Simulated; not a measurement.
# Ge6La2Co2, a composed functional: a self-consistent calculation at fixed positions

Program: an electronic-structure code (development build), plane waves with its own PAW datasets. The cell is a slab in vacuum. It was generated, and needn't be a real material.

## Input

Lengths are in Å, energies in eV and positions fractional. Keys for the starting density, mixing and convergence are left out.

```yaml
crystal:
  lattice:
    - [4.269848, 0.0, 0.0]
    - [2.208994, 5.284961, 0.0]
    - [0.0, 0.0, 23.97824038]
  atoms:
    - { symbol: Ge, position: [0.718427, 0.559354, 0.38702318], spin: 0.0 }
    - { symbol: Ge, position: [0.552145, 0.89677, 0.55194127], spin: 0.0 }
    - { symbol: La, position: [0.197084, 0.626472, 0.47804567], spin: 0.0 }
    - { symbol: La, position: [0.020921, 0.957159, 0.64551194], spin: 0.0 }
    - { symbol: Ge, position: [0.07188, 0.845765, 0.35448806], spin: 0.0 }
    - { symbol: Ge, position: [0.903585, 0.183566, 0.52259041], spin: 0.0 }
    - { symbol: Ge, position: [0.510698, 0.996082, 0.4393177], spin: 0.0 }
    - { symbol: Ge, position: [0.333871, 0.336773, 0.60588479], spin: 0.0 }
    - { symbol: Co, position: [0.91535, 0.176047, 0.42322386], spin: 3.0 }
    - { symbol: Co, position: [0.752486, 0.514886, 0.58893434], spin: 3.0 }
kpoints:
  mp_grid: { grid: [5, 4, 1], shift: [0.5, 0.5, 0.0] }
magnetization:
  spin_polarized: true
scf:
  occupations: { method: fermi_dirac }
hamiltonian:
  pseudopotentials: { kind: paw }
  xc: { exchange: rpbe, correlation: pbe }
efield:
  axis: 3
  dipole_correction: true
basis:
  ecutwfc: 420
```

## Result

- Free energy: -48588.1377 eV per cell, -4858.8138 eV per atom (its zero depends on the PAW datasets)
- Energy extrapolated to zero smearing: -48588.0354 eV per cell
- Valence electrons: 140
- k-points at the start of the run: 10
- Spin: collinear, with every site's spin moment under 0.01 μB

Electrons near each atom are the smooth valence density's integral over a sphere (radii in Å: Ge 1.40, La 1.40, Co 1.39). The spheres may overlap, only waves up to 11 Å⁻¹ are summed, and the values aren't ionic charges.

| Atom | Electrons |
|---|---|
| Ge 1 | 13.05 |
| Ge 2 | 13.22 |
| La 3 | 8.33 |
| La 4 | 8.25 |
| Ge 5 | 12.74 |
| Ge 6 | 13.09 |
| Ge 7 | 13.11 |
| Ge 8 | 13.08 |
| Co 9 | 17.05 |
| Co 10 | 16.94 |

Long-wave Fourier components of the smooth valence density, as the integral over the cell of the density times exp(-iG·r), in electrons:

| h k l | d, Å | Re | Im |
|---|---|---|---|
| 0 0 1 | 23.978 | -116 | -2.09 |
| 0 0 2 | 11.989 | 59.6 | 2.25 |
| 0 0 3 | 7.993 | -0.47 | 0.25 |
| 0 0 4 | 5.995 | -35.1 | -3.92 |
| 0 1 0 | 5.285 | 9.35 | -4.33 |
| 0 1 1 | 5.161 | 0.41 | -0.86 |
| 0 1 -1 | 5.161 | -16.8 | 14.5 |
| 0 1 2 | 4.836 | -2.94 | 2.56 |
| 0 1 -2 | 4.836 | 16.4 | -25.0 |
| 0 0 5 | 4.796 | 40.9 | 5.89 |
| 0 1 3 | 4.408 | -6.94 | -5.09 |
| 0 1 -3 | 4.408 | -10.5 | 27.7 |
| 0 0 6 | 3.996 | -28.2 | -4.35 |
| 1 1 0 | 3.978 | 9.05 | -20.3 |

This state isn't known to be the ground state.
